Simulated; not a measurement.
# HoClO4Bi2, r2SCAN: a self-consistent calculation at fixed positions

Program: an electronic-structure code (development build), plane waves with its own PAW datasets. The cell is strained, with displaced atoms. It was generated, and needn't be a real material.

## Input

Lengths are in Å, energies in eV and positions fractional. Keys for the starting density, mixing and convergence are left out.

```yaml
crystal:
  lattice:
    - [3.774601, -0.047029, 0.000458]
    - [-0.047029, 3.72844, 0.029994]
    - [0.001057, 0.069233, 8.512647]
  atoms:
    - { symbol: Ho, position: [0.99482, 0.985906, 0.005622] }
    - { symbol: Cl, position: [0.994262, 0.999644, 0.503656] }
    - { symbol: O, position: [0.507722, 0.019215, 0.850879] }
    - { symbol: O, position: [0.99006, 0.484572, 0.850171] }
    - { symbol: O, position: [0.543634, 0.013301, 0.170028] }
    - { symbol: O, position: [0.991578, 0.517173, 0.148259] }
    - { symbol: Bi, position: [0.499628, 0.494703, 0.713469] }
    - { symbol: Bi, position: [0.504697, 0.496739, 0.283217] }
kpoints:
  mp_grid: { grid: [5, 5, 2], shift: [0.5, 0.5, 0.0] }
magnetization:
  spin_polarized: false
scf:
  occupations: { method: methfessel_paxton, width: 0.0255 }
  lower_state_search: standard
hamiltonian:
  pseudopotentials: { kind: paw }
  xc: r2scan
basis:
  ecutwfc: 500
```

## Result

- Free energy: -39513.2451 eV per cell, -4939.1556 eV per atom (its zero depends on the PAW datasets)
- Energy extrapolated to zero smearing: -39513.2450 eV per cell
- Valence electrons: 82
- k-points at the start of the run: 26
- Spin: not polarised

Electrons near each atom are the smooth valence density's integral over a sphere (radii in Å: Ho 1.40, Cl 1.28, O 0.95, Bi 1.40). The spheres may overlap, only waves up to 11 Å⁻¹ are summed, and the values aren't ionic charges.

| Atom | Electrons |
|---|---|
| Ho 1 | 19.20 |
| Cl 2 | 6.25 |
| O 3 | 5.78 |
| O 4 | 5.77 |
| O 5 | 5.84 |
| O 6 | 5.82 |
| Bi 7 | 12.80 |
| Bi 8 | 12.91 |

Long-wave Fourier components of the smooth valence density, as the integral over the cell of the density times exp(-iG·r), in electrons:

| h k l | d, Å | Re | Im |
|---|---|---|---|
| 0 0 1 | 8.512 | 20.4 | -0.96 |
| 0 0 2 | 4.256 | -5.03 | -1.18 |
| 1 0 0 | 3.774 | 1.12 | 3.12 |
| 0 1 0 | 3.727 | 0.94 | -0.10 |
| 1 0 1 | 3.451 | 16.5 | 1.25 |
| 1 0 -1 | 3.449 | 14.0 | 1.56 |
| 0 1 1 | 3.435 | 15.0 | 0.08 |
| 0 1 -1 | 3.394 | 12.8 | 1.63 |
| 0 0 3 | 2.837 | 2.01 | 0.72 |
| 0 1 2 | 2.827 | 29.4 | 1.51 |
| 1 0 2 | 2.824 | 31.1 | -1.94 |
| 1 0 -2 | 2.823 | 29.7 | 0.96 |
| 0 1 -2 | 2.782 | 26.8 | 2.11 |
| 1 -1 0 | 2.686 | 12.6 | -1.16 |

This state isn't known to be the ground state. Spin polarisation was switched off, and a magnetic state may lie much lower.
